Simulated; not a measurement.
# Cl8SbI3, PBE: a self-consistent calculation at fixed positions

Program: an electronic-structure code (development build), plane waves with its own PAW datasets. The cell is strained, with displaced atoms. It was generated, and needn't be a real material.

## Input

Lengths are in Å, energies in eV and positions fractional. Keys for the starting density, mixing and convergence are left out.

```yaml
crystal:
  lattice:
    - [7.166236, -0.192995, 0.089023]
    - [0.861235, 7.044014, -0.061308]
    - [1.077785, -0.027687, 7.575361]
  atoms:
    - { symbol: Cl, position: [0.497881, 0.265307, 0.889314] }
    - { symbol: Cl, position: [0.519323, 0.754164, 0.069986] }
    - { symbol: Cl, position: [0.848917, 0.230629, 0.480783] }
    - { symbol: Cl, position: [0.161354, 0.788487, 0.517849] }
    - { symbol: Cl, position: [0.746434, 0.693882, 0.461353] }
    - { symbol: Cl, position: [0.272613, 0.307341, 0.559952] }
    - { symbol: Sb, position: [0.997915, 0.515029, 0.522043] }
    - { symbol: I, position: [0.985875, 0.018946, 0.992319] }
    - { symbol: I, position: [0.660495, 0.233695, 0.174776] }
    - { symbol: I, position: [0.338899, 0.79253, 0.824007] }
    - { symbol: Cl, position: [0.111724, 0.484628, 0.199039] }
    - { symbol: Cl, position: [0.901886, 0.506595, 0.803337] }
kpoints:
  mp_grid: { grid: [3, 3, 3], shift: [0.0, 0.5, 0.5] }
magnetization:
  spin_polarized: false
scf:
  occupations: { method: fermi_dirac, width: 0.0377 }
  lower_state_search: "off"
hamiltonian:
  pseudopotentials: { kind: paw }
  xc: pbe
basis:
  ecutwfc: 420
```

## Result

- Free energy: -37662.7999 eV per cell, -3138.5667 eV per atom (its zero depends on the PAW datasets)
- Energy extrapolated to zero smearing: -37662.7999 eV per cell
- Valence electrons: 122
- k-points at the start of the run: 14
- Spin: not polarised

Electrons near each atom are the smooth valence density's integral over a sphere (radii in Å: Cl 1.28, Sb 1.40, I 1.40). The spheres may overlap, only waves up to 11 Å⁻¹ are summed, and the values aren't ionic charges.

| Atom | Electrons |
|---|---|
| Cl 1 | 6.05 |
| Cl 2 | 6.12 |
| Cl 3 | 6.19 |
| Cl 4 | 6.22 |
| Cl 5 | 6.31 |
| Cl 6 | 6.20 |
| Sb 7 | 13.51 |
| I 8 | 14.97 |
| I 9 | 14.86 |
| I 10 | 14.92 |
| Cl 11 | 6.18 |
| Cl 12 | 6.34 |

Long-wave Fourier components of the smooth valence density, as its integral over the cell times exp(-iG·r), in electrons:

| h k l | d, Å | Re | Im |
|---|---|---|---|
| 0 0 1 | 7.561 | 6.25 | 4.67 |
| 0 1 0 | 7.065 | -7.37 | -1.51 |
| 1 0 0 | 7.053 | 15.5 | 1.48 |
| 1 0 1 | 5.604 | 2.63 | 2.53 |
| 1 1 0 | 5.246 | 12.6 | -1.13 |
| 0 1 -1 | 5.187 | 42.7 | -2.93 |
| 0 1 1 | 5.137 | 8.63 | -1.93 |
| 1 0 -1 | 4.803 | -34.0 | 0.55 |
| 1 -1 0 | 4.770 | -27.0 | -0.69 |
| 1 1 1 | 4.544 | 42.9 | -4.24 |
| 1 -1 1 | 4.252 | 12.2 | 3.26 |
| 1 1 -1 | 4.109 | 14.8 | -0.09 |
| 1 -1 -1 | 3.848 | 5.84 | 5.28 |
| 0 0 2 | 3.780 | 20.0 | -1.63 |

This state isn't known to be the ground state.
